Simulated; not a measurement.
# CdPr, a composed functional: a self-consistent calculation at fixed positions

Program: an electronic-structure code (development build), plane waves with its own PAW datasets. The cell matches entry 9008812 of the Crystallography Open Database, at 0.989 times its volume per atom.

## Input

Lengths are in Å, energies in eV and positions fractional. Keys for the starting density, mixing and convergence are left out.

```yaml
crystal:
  lattice:
    - [3.80607691, 0.0, 0.0]
    - [0.0, 3.80607691, 0.0]
    - [0.0, 0.0, 3.80607691]
  atoms:
    - { symbol: Cd, position: [0.0, 0.0, 0.0] }
    - { symbol: Pr, position: [0.5, 0.5, 0.5] }
kpoints:
  mp_grid: { grid: [5, 5, 5], shift: [0.5, 0.5, 0.5] }
magnetization:
  spin_polarized: false
scf:
  occupations: { method: fermi_dirac, width: 0.0701 }
  lower_state_search: "off"
hamiltonian:
  pseudopotentials: { kind: paw }
  xc: { exchange: { b88: 0.52, rpw86: 0.48 }, correlation: lyp }
basis:
  ecutwfc: 420
```

## Result

- Free energy: -15253.3822 eV per cell, -7626.6911 eV per atom (its zero depends on the PAW datasets)
- Energy extrapolated to zero smearing: -15253.2295 eV per cell
- Valence electrons: 33
- k-points at the start of the run: 10
- Spin: not polarised

Electrons near each atom are the smooth valence density's integral over a sphere (radii in Å: Cd 1.40, Pr 1.40). The spheres may overlap, only waves up to 11 Å⁻¹ are summed, and the values aren't ionic charges.

| Atom | Electrons |
|---|---|
| Cd 1 | 18.89 |
| Pr 2 | 10.45 |

Long-wave Fourier components of the smooth valence density, as its integral over the cell times exp(-iG·r), in electrons:

| h k l | d, Å | Re | Im |
|---|---|---|---|
| 0 0 1 | 3.806 | 8.06 | 0.00 |
| 0 1 0 | 3.806 | 8.06 | 0.00 |
| 1 0 0 | 3.806 | 8.06 | 0.00 |
| 0 1 1 | 2.691 | 17.2 | 0.00 |
| 0 1 -1 | 2.691 | 17.2 | 0.00 |
| 1 0 1 | 2.691 | 17.2 | 0.00 |
| 1 0 -1 | 2.691 | 17.2 | 0.00 |
| 1 1 0 | 2.691 | 17.2 | 0.00 |
| 1 -1 0 | 2.691 | 17.2 | 0.00 |
| 1 1 1 | 2.197 | 6.95 | 0.00 |
| 1 1 -1 | 2.197 | 6.95 | 0.00 |
| 1 -1 1 | 2.197 | 6.95 | 0.00 |
| 1 -1 -1 | 2.197 | 6.95 | 0.00 |
| 0 0 2 | 1.903 | 10.7 | 0.00 |

A later search on this cell and these settings reached a state 1.0 meV per atom lower, so the state above isn't the ground state.
